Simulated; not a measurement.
# I2Te2Bi2, a composed functional: a self-consistent calculation at fixed positions

Program: an electronic-structure code (development build), plane waves with its own PAW datasets. The cell is a crystal's, with a point defect. It was generated, and needn't be a real material.

## Input

Lengths are in Å, energies in eV and positions fractional. Keys for the starting density, mixing and convergence are left out.

```yaml
crystal:
  lattice:
    - [6.728148, 3.865575, 0.033378]
    - [-2.251138, 3.880162, 0.039265]
    - [4.485014, 0.061339, 6.974668]
  atoms:
    - { symbol: I, position: [0.120771, 0.215027, 0.410931] }
    - { symbol: Te, position: [0.625987, 0.703553, 0.427743] }
    - { symbol: Te, position: [0.304472, 0.382734, 0.724898] }
    - { symbol: I, position: [0.807574, 0.84323, 0.715617] }
    - { symbol: Bi, position: [0.000735, 0.995594, 0.99952] }
    - { symbol: Bi, position: [0.495506, 0.491121, 0.996267] }
kpoints:
  mp_grid: { grid: [3, 4, 3], shift: [0.5, 0.5, 0.0] }
magnetization:
  spin_polarized: false
scf:
  occupations: { method: fermi_dirac }
  lower_state_search: "off"
hamiltonian:
  pseudopotentials: { kind: paw }
  xc: { exchange: pbe, correlation: lyp }
basis:
  ecutwfc: 420
```

## Result

- Free energy: -53730.0130 eV per cell, -8955.0022 eV per atom (its zero depends on the PAW datasets)
- Energy extrapolated to zero smearing: -53729.9565 eV per cell
- Valence electrons: 96
- k-points at the start of the run: 18
- Spin: not polarised

Electrons near each atom are the smooth valence density's integral over a sphere (radii in Å: I 1.40, Te 1.40, Bi 1.40). The spheres may overlap, only waves up to 11 Å⁻¹ are summed, and the values aren't ionic charges.

| Atom | Electrons |
|---|---|
| I 1 | 15.05 |
| Te 2 | 13.96 |
| Te 3 | 13.93 |
| I 4 | 14.98 |
| Bi 5 | 12.65 |
| Bi 6 | 12.60 |

Long-wave Fourier components of the smooth valence density, as its integral over the cell times exp(-iG·r), in electrons:

| h k l | d, Å | Re | Im |
|---|---|---|---|
| 0 0 1 | 6.977 | -5.38 | 14.7 |
| 1 0 1 | 6.806 | -2.36 | -2.81 |
| 1 0 0 | 6.756 | 1.63 | 0.03 |
| 0 1 0 | 4.292 | -2.35 | 1.27 |
| 0 1 -1 | 4.248 | 4.71 | 1.01 |
| 1 0 2 | 4.005 | 1.45 | 1.49 |
| 1 0 -1 | 3.974 | 0.86 | -0.25 |
| 1 -1 1 | 3.890 | -3.93 | -0.66 |
| 2 0 1 | 3.880 | -3.77 | 0.60 |
| 1 1 0 | 3.876 | -3.47 | 0.89 |
| 0 0 2 | 3.488 | 9.22 | 11.3 |
| 1 1 1 | 3.417 | 1.62 | 9.13 |
| 1 -1 0 | 3.414 | 56.2 | 18.0 |
| 2 0 2 | 3.403 | 56.3 | -16.9 |

This state isn't known to be the ground state.
